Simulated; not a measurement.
# As4BrO6K, r2SCAN: a self-consistent calculation at fixed positions

Program: an electronic-structure code (development build), plane waves with its own PAW datasets. The cell is a slab in vacuum. It was generated, and needn't be a real material.

## Input

Lengths are in Å, energies in eV and positions fractional. Keys for the starting density, mixing and convergence are left out.

```yaml
crystal:
  lattice:
    - [5.162534, 0.0, 0.0]
    - [-0.040117, -8.818003, 0.0]
    - [0.0, 0.0, 20.04832176]
  atoms:
    - { symbol: As, position: [0.596108, 0.194012, 0.49285604] }
    - { symbol: As, position: [0.103632, 0.215145, 0.57602436] }
    - { symbol: As, position: [0.601426, 0.783138, 0.49745951] }
    - { symbol: As, position: [0.094087, 0.795635, 0.57411056] }
    - { symbol: Br, position: [0.099817, 0.004377, 0.42471627] }
    - { symbol: O, position: [0.854309, 0.322281, 0.53813587] }
    - { symbol: O, position: [0.585835, 0.307936, 0.42779575] }
    - { symbol: O, position: [0.340494, 0.31815, 0.53853767] }
    - { symbol: O, position: [0.370553, 0.680127, 0.52920929] }
    - { symbol: O, position: [0.600749, 0.683587, 0.42397564] }
    - { symbol: O, position: [0.842806, 0.683222, 0.53041095] }
    - { symbol: K, position: [0.083244, 0.478528, 0.43184824] }
kpoints:
  mp_grid: { grid: [4, 2, 1], shift: [0.0, 0.5, 0.0] }
magnetization:
  spin_polarized: false
scf:
  occupations: { method: fermi_dirac }
  lower_state_search: "off"
hamiltonian:
  pseudopotentials: { kind: paw }
  xc: r2scan
efield:
  axis: 3
  dipole_correction: true
  amplitude: -0.198
basis:
  ecutwfc: 500
```

## Result

- Free energy: -27198.4747 eV per cell, -2266.5396 eV per atom (its zero depends on the PAW datasets)
- Energy extrapolated to zero smearing: -27198.3822 eV per cell
- Valence electrons: 112
- k-points at the start of the run: 4
- Spin: not polarised

Electrons near each atom are the smooth valence density's integral over a sphere (radii in Å: As 1.40, Br 1.40, O 0.95, K 1.40). The spheres may overlap, only waves up to 11 Å⁻¹ are summed, and the values aren't ionic charges.

| Atom | Electrons |
|---|---|
| As 1 | 14.97 |
| As 2 | 14.90 |
| As 3 | 16.38 |
| As 4 | 14.06 |
| Br 5 | 5.91 |
| O 6 | 5.71 |
| O 7 | 5.72 |
| O 8 | 5.78 |
| O 9 | 5.84 |
| O 10 | 5.62 |
| O 11 | 5.85 |
| K 12 | 7.80 |

Long-wave Fourier components of the smooth valence density, as its integral over the cell times exp(-iG·r), in electrons:

| h k l | d, Å | Re | Im |
|---|---|---|---|
| 0 0 1 | 20.048 | -104 | 5.33 |
| 0 0 2 | 10.024 | 82.9 | -9.91 |
| 0 1 0 | 8.818 | -1.31 | -0.98 |
| 0 1 1 | 8.072 | 1.40 | 3.85 |
| 0 1 -1 | 8.072 | 1.44 | -2.48 |
| 0 0 3 | 6.683 | -54.3 | 13.2 |
| 0 1 2 | 6.621 | -1.39 | -5.17 |
| 0 1 -2 | 6.621 | -1.74 | 5.45 |
| 0 1 3 | 5.326 | 0.76 | 4.40 |
| 0 1 -3 | 5.326 | 1.87 | -6.99 |
| 1 0 0 | 5.162 | 0.50 | 0.01 |
| 0 0 4 | 5.012 | 25.4 | -14.8 |
| 1 0 1 | 4.999 | 8.74 | 8.06 |
| 1 0 -1 | 4.999 | -5.21 | -11.3 |

This state isn't known to be the ground state.
